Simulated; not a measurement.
# H8Na2Se2, PBE: a self-consistent calculation at fixed positions

Program: an electronic-structure code (development build), plane waves with its own PAW datasets. The cell is a known structure type with other elements put in, then strained and with its atoms displaced. It was generated, and needn't be a real material.

## Input

Lengths are in Å, energies in eV and positions fractional. Keys for the starting density, mixing and convergence are left out.

```yaml
crystal:
  lattice:
    - [3.795285, 3.376429, 0.060121]
    - [3.647604, -3.215792, -0.077943]
    - [0.017877, -0.150639, -7.260057]
  atoms:
    - { symbol: H, position: [0.169023, 0.204097, 0.746442] }
    - { symbol: H, position: [0.82654, 0.816567, 0.252509] }
    - { symbol: H, position: [0.208518, 0.175045, 0.248374] }
    - { symbol: H, position: [0.8055, 0.830062, 0.744215] }
    - { symbol: H, position: [0.694061, 0.295436, 0.578312] }
    - { symbol: H, position: [0.298982, 0.69348, 0.07039] }
    - { symbol: H, position: [0.304803, 0.682494, 0.432343] }
    - { symbol: H, position: [0.698177, 0.300234, 0.93195] }
    - { symbol: Na, position: [0.337158, 0.651291, 0.745224] }
    - { symbol: Na, position: [0.644088, 0.337788, 0.250825] }
    - { symbol: Se, position: [0.833113, 0.155448, 0.743653] }
    - { symbol: Se, position: [0.142262, 0.864465, 0.249814] }
kpoints:
  mp_grid: { grid: [4, 4, 3], shift: [0.0, 0.5, 0.5] }
magnetization:
  spin_polarized: false
scf:
  occupations: { method: fermi_dirac }
  lower_state_search: "off"
hamiltonian:
  pseudopotentials: { kind: paw }
  xc: pbe
basis:
  ecutwfc: 420
```

## Result

- Free energy: -14028.5931 eV per cell, -1169.0494 eV per atom (its zero depends on the PAW datasets)
- Energy extrapolated to zero smearing: -14028.4899 eV per cell
- Valence electrons: 58
- k-points at the start of the run: 24
- Spin: not polarised

Electrons near each atom are the smooth valence density's integral over a sphere (radii in Å: H 0.66, Na 1.40, Se 1.40). The spheres may overlap, only waves up to 11 Å⁻¹ are summed, and the values aren't ionic charges.

| Atom | Electrons |
|---|---|
| H 1 | 0.60 |
| H 2 | 0.62 |
| H 3 | 0.64 |
| H 4 | 0.63 |
| H 5 | 0.69 |
| H 6 | 0.60 |
| H 7 | 0.61 |
| H 8 | 0.61 |
| Na 9 | 8.25 |
| Na 10 | 8.25 |
| Se 11 | 15.29 |
| Se 12 | 15.19 |

Long-wave Fourier components of the smooth valence density, as its integral over the cell times exp(-iG·r), in electrons:

| h k l | d, Å | Re | Im |
|---|---|---|---|
| 0 0 1 | 7.255 | -0.86 | 0.05 |
| 1 0 0 | 5.041 | 6.44 | 0.55 |
| 0 1 0 | 4.825 | 7.89 | -1.40 |
| 1 0 -1 | 4.195 | 9.98 | 0.63 |
| 1 0 1 | 4.087 | -10.1 | -1.08 |
| 0 1 1 | 4.083 | 8.92 | -1.54 |
| 0 1 -1 | 3.955 | -9.10 | 1.89 |
| 1 1 0 | 3.719 | 39.3 | 1.97 |
| 0 0 2 | 3.628 | -39.1 | -1.53 |
| 1 1 1 | 3.318 | -1.55 | -0.24 |
| 1 1 -1 | 3.301 | 0.35 | -0.05 |
| 1 -1 0 | 3.292 | -11.2 | -0.92 |
| 1 -1 -1 | 3.046 | 32.8 | 2.63 |
| 1 0 -2 | 2.984 | -6.49 | -0.25 |

This state isn't known to be the ground state.
